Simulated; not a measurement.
# Os2LuSi2, PBE: a self-consistent calculation at fixed positions

Program: an electronic-structure code (development build), plane waves with its own PAW datasets. The cell is strained, with displaced atoms. It was generated, and needn't be a real material.

## Input

Lengths are in Å, energies in eV and positions fractional. Keys for the starting density, mixing and convergence are left out.

```yaml
crystal:
  lattice:
    - [0.072241, 4.378339, 0.129098]
    - [4.131678, 0.072241, 0.024788]
    - [2.073158, 2.075291, -4.890809]
  atoms:
    - { symbol: Os, position: [0.74977, 0.28196, 0.48263], spin: 2, spin_axis: [0.41607, 0.79004, -0.45024] }
    - { symbol: Os, position: [0.26738, 0.720482, 0.502917], spin: 2, spin_axis: [-0.00044, -0.21314, -0.97702] }
    - { symbol: Lu, position: [0.980655, 0.96587, 0.018636] }
    - { symbol: Si, position: [0.368221, 0.39413, 0.254937] }
    - { symbol: Si, position: [0.638322, 0.622353, 0.738921] }
kpoints:
  mp_grid: { grid: [5, 5, 4], shift: [0.0, 0.5, 0.5] }
magnetization:
  noncollinear: true
  spin_orbit: false
scf:
  occupations: { method: fermi_dirac }
hamiltonian:
  pseudopotentials: { kind: paw }
  xc: pbe
basis:
  ecutwfc: 420
```

## Result

- Free energy: -38775.4255 eV per cell, -7755.0851 eV per atom (its zero depends on the PAW datasets)
- Energy extrapolated to zero smearing: -38775.3745 eV per cell
- Valence electrons: 65
- k-points at the start of the run: 50
- Spin: spinor wavefunctions, with every site's spin moment under 0.01 μB

Electrons near each atom are the smooth valence density's integral over a sphere (radii in Å: Os 1.40, Lu 1.40, Si 1.40). The spheres may overlap, only waves up to 11 Å⁻¹ are summed, and the values aren't ionic charges.

| Atom | Electrons |
|---|---|
| Os 1 | 15.03 |
| Os 2 | 15.05 |
| Lu 3 | 22.75 |
| Si 4 | 4.03 |
| Si 5 | 3.89 |

Long-wave Fourier components of the smooth valence density, as its integral over the cell times exp(-iG·r), in electrons:

| h k l | d, Å | Re | Im |
|---|---|---|---|
| 0 0 1 | 4.961 | -4.92 | -3.68 |
| 1 0 0 | 4.090 | 15.8 | 2.55 |
| 1 0 1 | 3.915 | 19.5 | 0.07 |
| 0 1 0 | 3.827 | 11.8 | 4.32 |
| 0 1 1 | 3.799 | 19.9 | 2.07 |
| 1 1 1 | 3.053 | 0.65 | 3.95 |
| 1 -1 0 | 2.953 | 1.61 | -0.70 |
| 1 0 -1 | 2.716 | 16.8 | 3.78 |
| 1 1 0 | 2.659 | 30.7 | 4.27 |
| 0 1 -1 | 2.595 | 19.6 | 4.79 |
| 1 -1 -1 | 2.575 | 30.1 | -1.02 |
| 0 1 2 | 2.569 | 15.5 | -0.43 |
| 1 0 2 | 2.565 | 13.5 | -1.84 |
| 1 1 2 | 2.545 | 30.0 | 2.03 |

This state isn't known to be the ground state.
